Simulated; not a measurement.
# KSiH4, PBE: a self-consistent calculation at fixed positions

Program: an electronic-structure code (development build), plane waves with its own PAW datasets. The cell is a slab in vacuum. It was generated, and needn't be a real material.

## Input

Lengths are in Å, energies in eV and positions fractional. Keys for the starting density, mixing and convergence are left out.

```yaml
crystal:
  lattice:
    - [3.848431, 0.0, 0.0]
    - [0.029595, 3.872098, 0.0]
    - [0.0, 0.0, 15.975553]
  atoms:
    - { symbol: K, position: [0.003019, 0.000897, 0.087721] }
    - { symbol: Si, position: [0.465105, 0.460927, 0.208486] }
    - { symbol: H, position: [0.710235, 0.496547, 0.160199] }
    - { symbol: H, position: [0.67546, 0.501156, 0.03089] }
    - { symbol: H, position: [0.330555, 0.265168, 0.224483] }
    - { symbol: H, position: [0.381334, 0.747019, 0.220773] }
kpoints:
  mp_grid: { grid: [5, 5, 1], shift: [0.0, 0.5, 0.0] }
magnetization:
  spin_polarized: false
scf:
  occupations: { method: fermi_dirac }
  lower_state_search: "off"
hamiltonian:
  pseudopotentials: { kind: paw }
  xc: pbe
basis:
  ecutwfc: 420
```

## Result

- Free energy: -2225.9719 eV per cell, -370.9953 eV per atom (its zero depends on the PAW datasets)
- Energy extrapolated to zero smearing: -2225.9313 eV per cell
- Valence electrons: 17
- k-points at the start of the run: 13
- Spin: not polarised

Electrons near each atom are the smooth valence density's integral over a sphere (radii in Å: K 1.40, Si 1.40, H 0.66). The spheres may overlap, only waves up to 11 Å⁻¹ are summed, and the values aren't ionic charges.

| Atom | Electrons |
|---|---|
| K 1 | 7.87 |
| Si 2 | 4.92 |
| H 3 | 0.90 |
| H 4 | 0.57 |
| H 5 | 1.09 |
| H 6 | 0.94 |

Long-wave Fourier components of the smooth valence density, as its integral over the cell times exp(-iG·r), in electrons:

| h k l | d, Å | Re | Im |
|---|---|---|---|
| 0 0 1 | 15.976 | 10.3 | -11.2 |
| 0 0 2 | 7.988 | -0.48 | -10.7 |
| 0 0 3 | 5.325 | -3.39 | -4.32 |
| 0 0 4 | 3.994 | -1.30 | -2.27 |
| 0 1 0 | 3.872 | 2.32 | -0.48 |
| 1 0 0 | 3.848 | 2.62 | -0.19 |
| 0 1 1 | 3.763 | 2.76 | -0.59 |
| 0 1 -1 | 3.763 | 3.63 | 0.34 |
| 1 0 1 | 3.741 | 3.04 | 0.55 |
| 1 0 -1 | 3.741 | 4.84 | 1.03 |
| 0 1 2 | 3.484 | 3.26 | -2.84 |
| 0 1 -2 | 3.484 | 3.65 | 3.49 |
| 1 0 2 | 3.467 | 4.70 | -1.86 |
| 1 0 -2 | 3.467 | 4.23 | 5.52 |

This state isn't known to be the ground state.
